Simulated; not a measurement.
# Cu4FeNi2S7, a composed functional +U: a self-consistent calculation at fixed positions

Program: an electronic-structure code (development build), plane waves with its own PAW datasets. The cell is a known structure type with other elements put in, at an estimated volume. It was generated, and needn't be a real material.

## Input

Lengths are in Å, energies in eV and positions fractional. Keys for the starting density, mixing and convergence are left out.

```yaml
crystal:
  lattice:
    - [0.0, 5.263556, 0.0]
    - [5.765808, -2.631778, 0.0]
    - [1.23385, 0.0, -8.100144]
  atoms:
    - { symbol: Cu, position: [0.84838, 0.28596, 0.06516] }
    - { symbol: Cu, position: [0.56242, 0.71404, 0.93484] }
    - { symbol: Cu, position: [0.42127, 0.42294, 0.35771] }
    - { symbol: Cu, position: [0.99833, 0.57706, 0.64229] }
    - { symbol: Fe, position: [0.72, 0.0, 0.5] }
    - { symbol: Ni, position: [0.15374, 0.85048, 0.21629] }
    - { symbol: Ni, position: [0.30326, 0.14952, 0.78371] }
    - { symbol: S, position: [0.9789, 0.0, 0.0] }
    - { symbol: S, position: [0.52764, 0.13668, 0.28209] }
    - { symbol: S, position: [0.39096, 0.86332, 0.71791] }
    - { symbol: S, position: [0.2366, 0.5678, 0.1469] }
    - { symbol: S, position: [0.6688, 0.4322, 0.8531] }
    - { symbol: S, position: [0.82728, 0.71376, 0.4182] }
    - { symbol: S, position: [0.11352, 0.28624, 0.5818] }
kpoints:
  mp_grid: { grid: [4, 3, 3], shift: [0.0, 0.0, 0.5] }
magnetization:
  spin_polarized: false
scf:
  occupations: { method: fermi_dirac }
  lower_state_search: "off"
hamiltonian:
  pseudopotentials: { kind: paw }
  xc: { exchange: { rpw86: 0.51, pbe: 0.49 }, correlation: lyp }
  hubbard:
    projectors: all-electron-ortho-atomic
    sites:
      - { species: Cu, l: d, u: 5.49, j: 0.99 }
      - { species: Fe, l: d, u: 6.64, j: 0.53 }
      - { species: Ni, l: d, u: 5.51, j: 0.98 }
basis:
  ecutwfc: 420
```

## Result

- Free energy: -49127.0253 eV per cell, -3509.0732 eV per atom (its zero depends on the PAW datasets)
- Energy extrapolated to zero smearing: -49126.8481 eV per cell
- Valence electrons: 170
- k-points at the start of the run: 19
- Spin: not polarised

Electrons near each atom are the smooth valence density's integral over a sphere (radii in Å: Cu 1.40, Fe 1.40, Ni 1.38, S 1.32). The spheres may overlap, only waves up to 11 Å⁻¹ are summed, and the values aren't ionic charges.

| Atom | Electrons |
|---|---|
| Cu 1 | 18.84 |
| Cu 2 | 18.84 |
| Cu 3 | 18.86 |
| Cu 4 | 18.86 |
| Fe 5 | 15.68 |
| Ni 6 | 18.01 |
| Ni 7 | 18.01 |
| S 8 | 5.37 |
| S 9 | 5.50 |
| S 10 | 5.50 |
| S 11 | 5.50 |
| S 12 | 5.50 |
| S 13 | 5.47 |
| S 14 | 5.47 |

Eigenvalues of the Hubbard occupation matrices (for one spin):

- Cu 1 3d: 0.96 0.97 0.97 0.99 0.99
- Cu 2 3d: 0.96 0.97 0.97 0.99 0.99
- Cu 3 3d: 0.96 0.97 0.97 0.99 0.99
- Cu 4 3d: 0.96 0.97 0.97 0.99 0.99
- Fe 5 3d: 0.27 0.46 0.67 0.97 0.99
- Ni 6 3d: 0.80 0.83 0.84 0.97 0.97
- Ni 7 3d: 0.81 0.83 0.84 0.97 0.97

Long-wave Fourier components of the smooth valence density, as its integral over the cell times exp(-iG·r), in electrons:

| h k l | d, Å | Re | Im |
|---|---|---|---|
| 0 0 1 | 8.100 | 3.08 | 0.00 |
| 0 1 0 | 5.700 | -4.83 | 0.00 |
| 0 1 1 | 5.032 | 2.47 | 0.00 |
| 1 0 0 | 4.779 | -2.37 | -3.21 |
| 1 -1 0 | 4.779 | -2.37 | -3.21 |
| 0 1 -1 | 4.363 | 1.87 | 0.00 |
| 1 0 1 | 4.234 | -4.37 | 4.16 |
| 1 -1 -1 | 4.234 | -4.37 | 4.16 |
| 0 0 2 | 4.050 | -0.94 | 0.00 |
| 1 0 -1 | 4.007 | -1.66 | 3.57 |
| 1 -1 1 | 4.007 | -1.66 | 3.58 |
| 0 1 2 | 3.565 | -1.20 | 0.00 |
| 1 0 2 | 3.191 | 3.12 | -1.79 |
| 1 -1 -2 | 3.191 | 3.12 | -1.79 |

A later search on this cell and these settings reached a state 34 meV per atom lower, so the state above isn't the ground state.
